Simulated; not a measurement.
# Hf4Si4Pd4, a composed functional: a self-consistent calculation at fixed positions

Program: an electronic-structure code (development build), plane waves with its own PAW datasets. The cell is a slab in vacuum. It was generated, and needn't be a real material.

## Input

Lengths are in Å, energies in eV and positions fractional. Keys for the starting density, mixing and convergence are left out.

```yaml
crystal:
  lattice:
    - [8.142428, 0.0, 0.0]
    - [-1.593556, -7.388078, 0.0]
    - [0.0, 0.0, 10.991906]
  atoms:
    - { symbol: Hf, position: [0.347216, 0.881707, 0.227881] }
    - { symbol: Hf, position: [0.716443, 0.428009, 0.080623] }
    - { symbol: Hf, position: [0.363655, 0.484971, 0.067919] }
    - { symbol: Hf, position: [0.920321, 0.86146, 0.180554] }
    - { symbol: Si, position: [0.66552, 0.739056, 0.039595] }
    - { symbol: Si, position: [0.158058, 0.690013, 0.004524] }
    - { symbol: Si, position: [0.944927, 0.175528, 0.113818] }
    - { symbol: Si, position: [0.414049, 0.174403, 0.098834] }
    - { symbol: Pd, position: [0.646876, 0.032352, 0.152743] }
    - { symbol: Pd, position: [0.211614, 0.203128, 0.198645] }
    - { symbol: Pd, position: [0.059412, 0.515056, 0.195624] }
    - { symbol: Pd, position: [0.606713, 0.684909, 0.247687] }
kpoints:
  mp_grid: { grid: [3, 3, 1], shift: [0.5, 0.0, 0.0] }
magnetization:
  spin_polarized: false
scf:
  occupations: { method: fermi_dirac }
  lower_state_search: "off"
hamiltonian:
  pseudopotentials: { kind: paw }
  xc: { exchange: { pbe: 0.86, b88: 0.14 }, correlation: lyp }
basis:
  ecutwfc: 420
```

## Result

- Free energy: -93290.6081 eV per cell, -7774.2173 eV per atom (its zero depends on the PAW datasets)
- Energy extrapolated to zero smearing: -93290.3947 eV per cell
- Valence electrons: 192
- k-points at the start of the run: 5
- Spin: not polarised

Electrons near each atom are the smooth valence density's integral over a sphere (radii in Å: Hf 1.40, Si 1.40, Pd 1.40). The spheres may overlap, only waves up to 11 Å⁻¹ are summed, and the values aren't ionic charges.

| Atom | Electrons |
|---|---|
| Hf 1 | 23.87 |
| Hf 2 | 23.87 |
| Hf 3 | 24.04 |
| Hf 4 | 23.98 |
| Si 5 | 3.54 |
| Si 6 | 3.07 |
| Si 7 | 3.51 |
| Si 8 | 4.20 |
| Pd 9 | 17.51 |
| Pd 10 | 17.70 |
| Pd 11 | 17.23 |
| Pd 12 | 17.37 |

Long-wave Fourier components of the smooth valence density, as its integral over the cell times exp(-iG·r), in electrons:

| h k l | d, Å | Re | Im |
|---|---|---|---|
| 0 0 1 | 10.992 | 93.2 | -140 |
| 1 0 0 | 7.959 | -16.8 | -1.91 |
| 0 1 0 | 7.388 | -12.8 | 19.7 |
| 1 0 1 | 6.447 | -15.2 | 12.2 |
| 1 0 -1 | 6.447 | -6.34 | -0.28 |
| 0 1 1 | 6.132 | -2.39 | -13.5 |
| 0 1 -1 | 6.132 | -46.4 | 2.57 |
| 1 -1 0 | 6.093 | 13.3 | 2.72 |
| 0 0 2 | 5.496 | -48.6 | -101 |
| 1 -1 1 | 5.329 | 12.6 | -8.49 |
| 1 -1 -1 | 5.329 | 6.16 | 5.56 |
| 1 1 0 | 4.922 | -4.56 | -1.02 |
| 1 0 2 | 4.523 | -2.43 | 14.1 |
| 1 0 -2 | 4.523 | -19.0 | 11.0 |

This state isn't known to be the ground state.
